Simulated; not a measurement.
# O2H2Br6, a composed functional: a self-consistent calculation at fixed positions

Program: an electronic-structure code (development build), plane waves with its own PAW datasets. The cell is a known structure type with other elements put in, at an estimated volume, with no exact symmetry. It was generated, and needn't be a real material.

## Input

Lengths are in Å, energies in eV and positions fractional. Keys for the starting density, mixing and convergence are left out.

```yaml
crystal:
  lattice:
    - [0.01025021, 3.74543922, -0.06003653]
    - [7.77521886, -1.85032912, 0.34992432]
    - [3.12465162, 0.14250924, -8.37327186]
  atoms:
    - { symbol: O, position: [0.71192, 0.463359, 0.577533] }
    - { symbol: O, position: [0.306258, 0.54559, 0.419774] }
    - { symbol: H, position: [0.196555, 0.398407, 0.678906] }
    - { symbol: H, position: [0.789447, 0.602256, 0.310195] }
    - { symbol: Br, position: [0.331884, 0.66224, 0.74294] }
    - { symbol: Br, position: [0.654579, 0.343878, 0.248934] }
    - { symbol: Br, position: [0.589771, 0.235652, 0.931124] }
    - { symbol: Br, position: [0.358495, 0.771912, 0.06181] }
    - { symbol: Br, position: [0.072342, 0.100607, 0.653755] }
    - { symbol: Br, position: [0.961813, 0.907345, 0.353908] }
kpoints:
  mp_grid: { grid: [5, 3, 2], shift: [0.0, 0.5, 0.0] }
magnetization:
  spin_polarized: false
scf:
  occupations: { method: fermi_dirac }
  lower_state_search: "off"
hamiltonian:
  pseudopotentials: { kind: paw }
  xc:
    exchange: { pbe: { weight: 1.0, kappa: 0.711, mu: 0.279 } }
    correlation: lyp
basis:
  ecutwfc: 420
```

## Result

- Free energy: -18030.6364 eV per cell, -1803.0636 eV per atom (its zero depends on the PAW datasets)
- Energy extrapolated to zero smearing: -18030.3442 eV per cell
- Valence electrons: 56
- k-points at the start of the run: 16
- Spin: not polarised

Electrons near each atom are the smooth valence density's integral over a sphere (radii in Å: O 0.95, H 0.66, Br 1.40). The spheres may overlap, only waves up to 11 Å⁻¹ are summed, and the values aren't ionic charges.

| Atom | Electrons |
|---|---|
| O 1 | 5.14 |
| O 2 | 5.14 |
| H 3 | 0.37 |
| H 4 | 0.37 |
| Br 5 | 5.70 |
| Br 6 | 5.71 |
| Br 7 | 5.71 |
| Br 8 | 5.72 |
| Br 9 | 5.73 |
| Br 10 | 5.72 |

Long-wave Fourier components of the smooth valence density, as its integral over the cell times exp(-iG·r), in electrons:

| h k l | d, Å | Re | Im |
|---|---|---|---|
| 0 0 1 | 8.491 | -7.03 | 0.31 |
| 0 1 0 | 7.401 | -7.64 | 0.16 |
| 0 1 1 | 6.707 | 8.32 | -0.23 |
| 0 1 -1 | 4.878 | 3.60 | -0.49 |
| 0 1 2 | 4.305 | -2.26 | 0.93 |
| 0 0 2 | 4.246 | -0.73 | -0.01 |
| 0 2 1 | 3.860 | -5.57 | 0.16 |
| 0 2 0 | 3.701 | 0.81 | -0.13 |
| 1 -1 0 | 3.634 | -0.59 | -1.78 |
| 1 0 0 | 3.625 | -4.80 | -1.62 |
| 1 0 1 | 3.471 | -3.49 | -0.39 |
| 1 -1 -1 | 3.397 | -6.54 | -0.48 |
| 0 2 2 | 3.353 | 1.12 | 0.43 |
| 1 -1 1 | 3.288 | -10.2 | -0.69 |

This state isn't known to be the ground state.
